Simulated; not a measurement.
# Ba2ReN6Mg, a composed functional: a self-consistent calculation at fixed positions

Program: an electronic-structure code (development build), plane waves with its own PAW datasets. The cell is a known structure type with other elements put in, then strained and with its atoms displaced. It was generated, and needn't be a real material.

## Input

Lengths are in Å, energies in eV and positions fractional. Keys for the starting density, mixing and convergence are left out.

```yaml
crystal:
  lattice:
    - [-0.064866, 4.029293, 4.087533]
    - [4.034346, -0.126798, 4.149464]
    - [4.04206, 4.098938, -0.134512]
  atoms:
    - { symbol: Ba, position: [0.251186, 0.258203, 0.232116] }
    - { symbol: Ba, position: [0.744311, 0.765004, 0.755954] }
    - { symbol: Re, position: [0.002016, 0.001068, 0.992727] }
    - { symbol: "N", position: [0.742861, 0.236388, 0.252082] }
    - { symbol: "N", position: [0.239864, 0.783618, 0.238729] }
    - { symbol: "N", position: [0.25999, 0.754156, 0.754054] }
    - { symbol: "N", position: [0.747933, 0.218935, 0.757236] }
    - { symbol: "N", position: [0.222265, 0.22869, 0.754493] }
    - { symbol: "N", position: [0.754177, 0.749546, 0.235644] }
    - { symbol: Mg, position: [0.518982, 0.507034, 0.508615] }
kpoints:
  mp_grid: { grid: [4, 4, 4], shift: [0.0, 0.5, 0.0] }
magnetization:
  spin_polarized: false
scf:
  occupations: { method: fermi_dirac, width: 0.0118 }
  lower_state_search: "off"
hamiltonian:
  pseudopotentials: { kind: paw }
  xc: { exchange: r2scan, correlation: pbesol }
total_charge: 1
basis:
  ecutwfc: 500
```

## Result

- Free energy: -27095.5640 eV per cell, -2709.5564 eV per atom (its zero depends on the PAW datasets)
- Energy extrapolated to zero smearing: -27095.5601 eV per cell
- Valence electrons: 74
- k-points at the start of the run: 32
- Spin: not polarised

Electrons near each atom are the smooth valence density's integral over a sphere (radii in Å: Ba 1.40, Re 1.40, N 1.02, Mg 1.40). The spheres may overlap, only waves up to 11 Å⁻¹ are summed, and the values aren't ionic charges.

| Atom | Electrons |
|---|---|
| Ba 1 | 7.38 |
| Ba 2 | 7.39 |
| Re 3 | 14.30 |
| N 4 | 4.64 |
| N 5 | 4.64 |
| N 6 | 4.72 |
| N 7 | 4.71 |
| N 8 | 4.75 |
| N 9 | 4.65 |
| Mg 10 | 9.73 |

Long-wave Fourier components of the smooth valence density, as its integral over the cell times exp(-iG·r), in electrons:

| h k l | d, Å | Re | Im |
|---|---|---|---|
| 0 0 1 | 4.844 | 4.93 | 1.06 |
| 0 1 0 | 4.833 | 6.01 | 0.33 |
| 1 0 0 | 4.740 | 3.24 | 0.96 |
| 1 1 1 | 4.641 | 2.91 | 2.28 |
| 1 1 0 | 4.182 | 15.8 | -1.63 |
| 1 0 1 | 4.124 | 15.7 | -1.40 |
| 0 1 1 | 4.070 | 15.7 | 0.76 |
| 0 1 -1 | 3.008 | 15.5 | -0.92 |
| 1 0 -1 | 2.943 | 15.0 | -1.28 |
| 1 -1 0 | 2.918 | 14.9 | -0.03 |
| 1 2 1 | 2.891 | 14.2 | -3.82 |
| 1 1 2 | 2.876 | 14.0 | -0.15 |
| 2 1 1 | 2.869 | 14.3 | -4.46 |
| 1 1 -1 | 2.555 | -0.85 | 0.06 |

This state isn't known to be the ground state.
